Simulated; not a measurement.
# Rb2PbCl6, PBEsol: a self-consistent calculation at fixed positions

Program: an electronic-structure code (development build), plane waves with its own PAW datasets. The cell is a slab in vacuum. It was generated, and needn't be a real material.

## Input

Lengths are in Å, energies in eV and positions fractional. Keys for the starting density, mixing and convergence are left out.

```yaml
crystal:
  lattice:
    - [7.303577, 0.0, 0.0]
    - [3.59727, 6.349186, 0.0]
    - [0.0, 0.0, 20.15451549]
  atoms:
    - { symbol: Rb, position: [0.495197, 0.535031, 0.57825828] }
    - { symbol: Rb, position: [0.828392, 0.836525, 0.42357095] }
    - { symbol: Pb, position: [0.200408, 0.156215, 0.49096437] }
    - { symbol: Cl, position: [0.325605, 0.350244, 0.42174172] }
    - { symbol: Cl, position: [0.994792, 0.494053, 0.57108389] }
    - { symbol: Cl, position: [0.023666, 0.025391, 0.56640792] }
    - { symbol: Cl, position: [0.286559, 0.877738, 0.42349854] }
    - { symbol: Cl, position: [0.538045, 0.987373, 0.56044158] }
    - { symbol: Cl, position: [0.86213, 0.352831, 0.42930787] }
kpoints:
  mp_grid: { grid: [3, 3, 1], shift: [0.0, 0.0, 0.0] }
magnetization:
  spin_polarized: false
scf:
  occupations: { method: fermi_dirac }
  lower_state_search: "off"
hamiltonian:
  pseudopotentials: { kind: paw }
  xc: pbesol
efield:
  axis: 3
  dipole_correction: true
basis:
  ecutwfc: 420
```

## Result

- Free energy: -24564.2538 eV per cell, -2729.3615 eV per atom (its zero depends on the PAW datasets)
- Energy extrapolated to zero smearing: -24564.2536 eV per cell
- Valence electrons: 74
- k-points at the start of the run: 5
- Spin: not polarised

Electrons near each atom are the smooth valence density's integral over a sphere (radii in Å: Rb 1.40, Pb 1.40, Cl 1.28). The spheres may overlap, only waves up to 11 Å⁻¹ are summed, and the values aren't ionic charges.

| Atom | Electrons |
|---|---|
| Rb 1 | 7.42 |
| Rb 2 | 7.43 |
| Pb 3 | 12.17 |
| Cl 4 | 6.19 |
| Cl 5 | 6.14 |
| Cl 6 | 6.19 |
| Cl 7 | 6.29 |
| Cl 8 | 6.16 |
| Cl 9 | 6.21 |

Long-wave Fourier components of the smooth valence density, as its integral over the cell times exp(-iG·r), in electrons:

| h k l | d, Å | Re | Im |
|---|---|---|---|
| 0 0 1 | 20.154 | -66.7 | -1.75 |
| 0 0 2 | 10.077 | 47.3 | 2.77 |
| 0 0 3 | 6.718 | -22.2 | -2.69 |
| 1 0 0 | 6.354 | 5.96 | -10.9 |
| 0 1 0 | 6.349 | 6.25 | -8.40 |
| 1 1 0 | 6.308 | -8.52 | -11.4 |
| 1 0 1 | 6.060 | -6.84 | 8.73 |
| 1 0 -1 | 6.060 | -4.55 | 12.5 |
| 0 1 1 | 6.056 | -7.15 | 6.48 |
| 0 1 -1 | 6.056 | -5.80 | 10.4 |
| 1 1 1 | 6.020 | 9.45 | 13.1 |
| 1 1 -1 | 6.020 | 7.33 | 9.02 |
| 1 0 2 | 5.375 | 6.95 | -6.47 |
| 1 0 -2 | 5.375 | 2.97 | -13.0 |

This state isn't known to be the ground state.
